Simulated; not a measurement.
# S2KNiFe, r2SCAN +U: a self-consistent calculation at fixed positions

Program: an electronic-structure code (development build), plane waves with its own PAW datasets. The cell is a crystal's, with a point defect. It was generated, and needn't be a real material.

## Input

Lengths are in Å, energies in eV and positions fractional. Keys for the starting density, mixing and convergence are left out.

```yaml
crystal:
  lattice:
    - [-0.013316, 3.789945, 0.065138]
    - [3.737196, -0.013316, -0.038964]
    - [1.927869, 1.7781, -6.644628]
  atoms:
    - { symbol: S, position: [0.32357, 0.335313, 0.300116] }
    - { symbol: S, position: [0.676155, 0.617453, 0.730527] }
    - { symbol: K, position: [0.991287, 0.989111, 0.002209] }
    - { symbol: Ni, position: [0.840108, 0.263932, 0.528516] }
    - { symbol: Fe, position: [0.240532, 0.735715, 0.474396] }
kpoints:
  mp_grid: { grid: [5, 5, 3], shift: [0.5, 0.5, 0.0] }
magnetization:
  spin_polarized: false
scf:
  occupations: { method: fermi_dirac }
  lower_state_search: "off"
hamiltonian:
  pseudopotentials: { kind: paw }
  xc: r2scan
  hubbard:
    projectors: all-electron-ortho-atomic
    sites:
      - { species: Fe, l: d, u: 6.81, j: 0.46 }
      - { species: Ni, l: d, u: 4.22, j: 0.7 }
basis:
  ecutwfc: 500
```

## Result

- Free energy: -13681.4039 eV per cell, -2736.2808 eV per atom (its zero depends on the PAW datasets)
- Energy extrapolated to zero smearing: -13681.3550 eV per cell
- Valence electrons: 55
- k-points at the start of the run: 38
- Spin: not polarised

Electrons near each atom are the smooth valence density's integral over a sphere (radii in Å: S 1.32, K 1.40, Ni 1.38, Fe 1.40). The spheres may overlap, only waves up to 11 Å⁻¹ are summed, and the values aren't ionic charges.

| Atom | Electrons |
|---|---|
| S 1 | 5.69 |
| S 2 | 5.43 |
| K 3 | 7.84 |
| Ni 4 | 18.14 |
| Fe 5 | 15.85 |

Eigenvalues of the Hubbard occupation matrices (for one spin):

- Ni 4 3d: 0.82 0.86 0.91 0.95 0.97
- Fe 5 3d: 0.12 0.26 0.96 0.98 0.99

Long-wave Fourier components of the smooth valence density, as its integral over the cell times exp(-iG·r), in electrons:

| h k l | d, Å | Re | Im |
|---|---|---|---|
| 0 0 1 | 6.654 | -25.7 | 0.77 |
| 1 0 0 | 3.676 | 11.5 | 0.28 |
| 0 1 1 | 3.616 | 8.54 | 2.31 |
| 1 0 1 | 3.612 | -12.3 | 2.16 |
| 0 1 0 | 3.579 | -0.95 | -2.58 |
| 0 0 2 | 3.327 | 24.7 | -0.28 |
| 1 0 -1 | 2.930 | 5.81 | -0.58 |
| 0 1 2 | 2.887 | -1.02 | -1.92 |
| 1 0 2 | 2.834 | 23.1 | -2.88 |
| 0 1 -1 | 2.830 | 6.83 | 3.70 |
| 1 -1 0 | 2.669 | -13.5 | 5.66 |
| 1 1 1 | 2.652 | -10.2 | 7.09 |
| 1 -1 -1 | 2.510 | 24.5 | -5.54 |
| 1 1 0 | 2.471 | 22.3 | -5.79 |

This state isn't known to be the ground state.
